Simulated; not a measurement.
# SiO4, a composed functional: a self-consistent calculation at fixed positions

Program: an electronic-structure code (development build), plane waves with its own PAW datasets. The system is an isolated atom, molecule or cluster in a periodic box.

## Input

Lengths are in Å, energies in eV and positions fractional. Keys for the starting density, mixing and convergence are left out.

```yaml
crystal:
  lattice:
    - [11.650008, 0.0, 0.0]
    - [0.0, 11.650008, 0.0]
    - [0.0, 0.0, 11.650008]
  atoms:
    - { symbol: Si, position: [0.5, 0.5, 0.5] }
    - { symbol: O, position: [0.573140274, 0.573140274, 0.573140274] }
    - { symbol: O, position: [0.573140274, 0.426859726, 0.426859726] }
    - { symbol: O, position: [0.426859726, 0.573140274, 0.426859726] }
    - { symbol: O, position: [0.426859726, 0.426859726, 0.573140274] }
kpoints:
  mp_grid: { grid: [1, 1, 1], shift: [0, 0, 0] }
magnetization:
  spin_polarized: false
scf:
  occupations: { method: fermi_dirac }
hamiltonian:
  pseudopotentials: { kind: paw }
  xc:
    exchange: pbe
    correlation: pbe
    exx: { coeff: 0.301, omega: 0.291 }
basis:
  ecutwfc: 420
```

## Result

- Free energy: -2891.2054 eV per cell, -578.2411 eV per atom (its zero depends on the PAW datasets)
- Valence electrons: 28
- Spin: not polarised

Electrons near each atom are the smooth valence density's integral over a sphere (radii in Å: Si 1.40, O 0.95). The spheres may overlap, only waves up to 11 Å⁻¹ are summed, and the values aren't ionic charges.

| Atom | Electrons |
|---|---|
| Si 1 | 10.37 |
| O 2 | 5.60 |
| O 3 | 5.60 |
| O 4 | 5.60 |
| O 5 | 5.60 |

Long-wave Fourier components of the smooth valence density, as its integral over the cell times exp(-iG·r), in electrons:

| h k l | d, Å | Re | Im |
|---|---|---|---|
| 0 0 1 | 11.650 | -24.6 | 0.00 |
| 0 1 0 | 11.650 | -24.6 | 0.00 |
| 1 0 0 | 11.650 | -24.6 | 0.00 |
| 0 1 1 | 8.238 | 21.7 | 0.00 |
| 0 1 -1 | 8.238 | 21.7 | 0.00 |
| 1 0 1 | 8.238 | 21.7 | 0.00 |
| 1 0 -1 | 8.238 | 21.7 | 0.00 |
| 1 1 0 | 8.238 | 21.7 | 0.00 |
| 1 -1 0 | 8.238 | 21.7 | 0.00 |
| 1 1 1 | 6.726 | -19.1 | -2.05 |
| 1 1 -1 | 6.726 | -19.1 | 2.05 |
| 1 -1 1 | 6.726 | -19.1 | 2.05 |
| 1 -1 -1 | 6.726 | -19.1 | -2.05 |
| 0 0 2 | 5.825 | 16.0 | 0.00 |

This state isn't known to be the ground state.
